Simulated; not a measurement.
# P2K4Be, B3LYP: a self-consistent calculation at fixed positions

Program: an electronic-structure code (development build), plane waves with its own PAW datasets. The cell is strained, with displaced atoms. It was generated, and needn't be a real material.

## Input

Lengths are in Å, energies in eV and positions fractional. Keys for the starting density, mixing and convergence are left out.

```yaml
crystal:
  lattice:
    - [5.870392, -0.063141, 0.097752]
    - [-2.989877, 4.808324, -0.133248]
    - [0.183, -3.330555, 8.693242]
  atoms:
    - { symbol: P, position: [0.055524, 0.133582, 0.228637] }
    - { symbol: P, position: [0.933556, 0.83242, 0.750725] }
    - { symbol: K, position: [0.390553, 0.774589, 0.152506] }
    - { symbol: K, position: [0.643998, 0.23736, 0.879105] }
    - { symbol: K, position: [0.210188, 0.410501, 0.611192] }
    - { symbol: K, position: [0.806299, 0.609103, 0.370939] }
    - { symbol: Be, position: [0.022456, 0.03189, 0.006322] }
kpoints:
  mp_grid: { grid: [3, 3, 1], shift: [0, 0, 0] }
magnetization:
  spin_polarized: false
scf:
  occupations: { method: fermi_dirac }
hamiltonian:
  pseudopotentials: { kind: paw }
  xc: b3lyp
total_charge: 2
basis:
  ecutwfc: 420
```

## Result

The hybrid ran on the mesh above. Its free energy and density were then corrected to a 4×4×2 mesh, by adding the change that a BLYP run showed between the two meshes.

- Free energy: -7797.5266 eV per cell, -1113.9324 eV per atom (its zero depends on the PAW datasets)
- Valence electrons: 46
- k-points at the start of the run: 5
- Spin: not polarised

Electrons near each atom are the smooth valence density's integral over a sphere (radii in Å: P 1.39, K 1.40, Be 1.31). The spheres may overlap, only waves up to 11 Å⁻¹ are summed, and the values aren't ionic charges.

| Atom | Electrons |
|---|---|
| P 1 | 4.29 |
| P 2 | 4.08 |
| K 3 | 7.79 |
| K 4 | 7.78 |
| K 5 | 7.78 |
| K 6 | 7.79 |
| Be 7 | 1.93 |

Long-wave Fourier components of the smooth valence density, as its integral over the cell times exp(-iG·r), in electrons:

| h k l | d, Å | Re | Im |
|---|---|---|---|
| 0 0 1 | 8.630 | 1.08 | -1.78 |
| 1 -1 0 | 4.911 | 0.73 | 0.49 |
| 1 0 0 | 4.873 | 2.42 | 0.88 |
| 1 -1 1 | 4.778 | -7.38 | -0.75 |
| 0 1 -1 | 4.723 | 0.55 | -0.76 |
| 1 0 -1 | 4.609 | -6.34 | 1.09 |
| 0 1 0 | 4.430 | -4.23 | 0.75 |
| 0 0 2 | 4.315 | -6.30 | -0.49 |
| 1 0 1 | 3.952 | -7.53 | 2.15 |
| 0 1 -2 | 3.906 | -7.44 | -3.09 |
| 1 -1 -1 | 3.893 | -8.55 | -0.06 |
| 1 -1 2 | 3.701 | 16.6 | -1.20 |
| 1 0 -2 | 3.560 | 17.0 | -0.58 |
| 0 1 1 | 3.452 | 17.8 | -2.15 |

This state isn't known to be the ground state.
